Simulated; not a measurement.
# IO6N3Tl, PBE with spin-orbit coupling: a self-consistent calculation at fixed positions

Program: an electronic-structure code (development build), plane waves with its own PAW datasets. The cell is a known structure type with other elements put in, then strained and with its atoms displaced. It was generated, and needn't be a real material.

## Input

Lengths are in Å, energies in eV and positions fractional. Keys for the starting density, mixing and convergence are left out.

```yaml
crystal:
  lattice:
    - [4.026388, 2.281645, 3.284494]
    - [-4.036726, 2.226341, 3.33685]
    - [-0.053064, -4.529297, 3.325905]
  atoms:
    - { symbol: I, position: [0.083966, 0.087482, 0.078107] }
    - { symbol: O, position: [0.30125, 0.176335, 0.665792] }
    - { symbol: O, position: [0.670588, 0.301509, 0.173257] }
    - { symbol: O, position: [0.180626, 0.662729, 0.296356] }
    - { symbol: O, position: [0.902303, 0.22016, 0.692838] }
    - { symbol: O, position: [0.706667, 0.899928, 0.211912] }
    - { symbol: O, position: [0.202638, 0.706604, 0.903659] }
    - { symbol: "N", position: [0.097914, 0.121112, 0.58605] }
    - { symbol: "N", position: [0.588733, 0.083821, 0.132115] }
    - { symbol: "N", position: [0.120686, 0.585746, 0.07502] }
    - { symbol: Tl, position: [0.612027, 0.62569, 0.632013] }
kpoints:
  mp_grid: { grid: [3, 3, 3], shift: [0.5, 0.5, 0.0] }
magnetization:
  noncollinear: true
  spin_orbit: true
scf:
  occupations: { method: fermi_dirac }
hamiltonian:
  pseudopotentials: { kind: paw_fr }
  xc: pbe
basis:
  ecutwfc: 420
```

## Result

- Free energy: -23536.2488 eV per cell, -2139.6590 eV per atom (its zero depends on the PAW datasets)
- Energy extrapolated to zero smearing: -23536.1593 eV per cell
- Valence electrons: 81
- k-points at the start of the run: 14
- Spin: spinor wavefunctions, with every site's spin moment under 0.01 μB

Electrons near each atom are the smooth valence density's integral over a sphere (radii in Å: I 1.40, O 0.95, N 1.02, Tl 1.40). The spheres may overlap, only waves up to 11 Å⁻¹ are summed, and the values aren't ionic charges.

| Atom | Electrons |
|---|---|
| I 1 | 14.84 |
| O 2 | 5.82 |
| O 3 | 5.69 |
| O 4 | 5.66 |
| O 5 | 5.66 |
| O 6 | 5.78 |
| O 7 | 5.92 |
| N 8 | 5.47 |
| N 9 | 5.48 |
| N 10 | 5.63 |
| Tl 11 | 11.06 |

Long-wave Fourier components of the smooth valence density, as its integral over the cell times exp(-iG·r), in electrons:

| h k l | d, Å | Re | Im |
|---|---|---|---|
| 0 1 0 | 5.687 | 9.68 | -5.27 |
| 1 0 0 | 5.675 | 9.90 | -5.75 |
| 0 0 1 | 5.615 | 10.5 | -4.42 |
| 0 1 1 | 4.075 | 10.4 | -9.12 |
| 1 -1 0 | 4.031 | 7.03 | 4.93 |
| 1 0 1 | 4.016 | 12.5 | -9.01 |
| 1 1 0 | 4.003 | 11.0 | -9.65 |
| 1 0 -1 | 3.967 | 7.25 | -3.85 |
| 0 1 -1 | 3.921 | 6.87 | 4.86 |
| 1 1 1 | 3.316 | 21.8 | 6.08 |
| 1 -1 -1 | 3.304 | -8.44 | -10.5 |
| 1 -1 1 | 3.246 | -7.52 | 9.25 |
| 1 1 -1 | 3.206 | -8.98 | 9.03 |
| 0 2 0 | 2.843 | -6.44 | -27.3 |

This state isn't known to be the ground state.
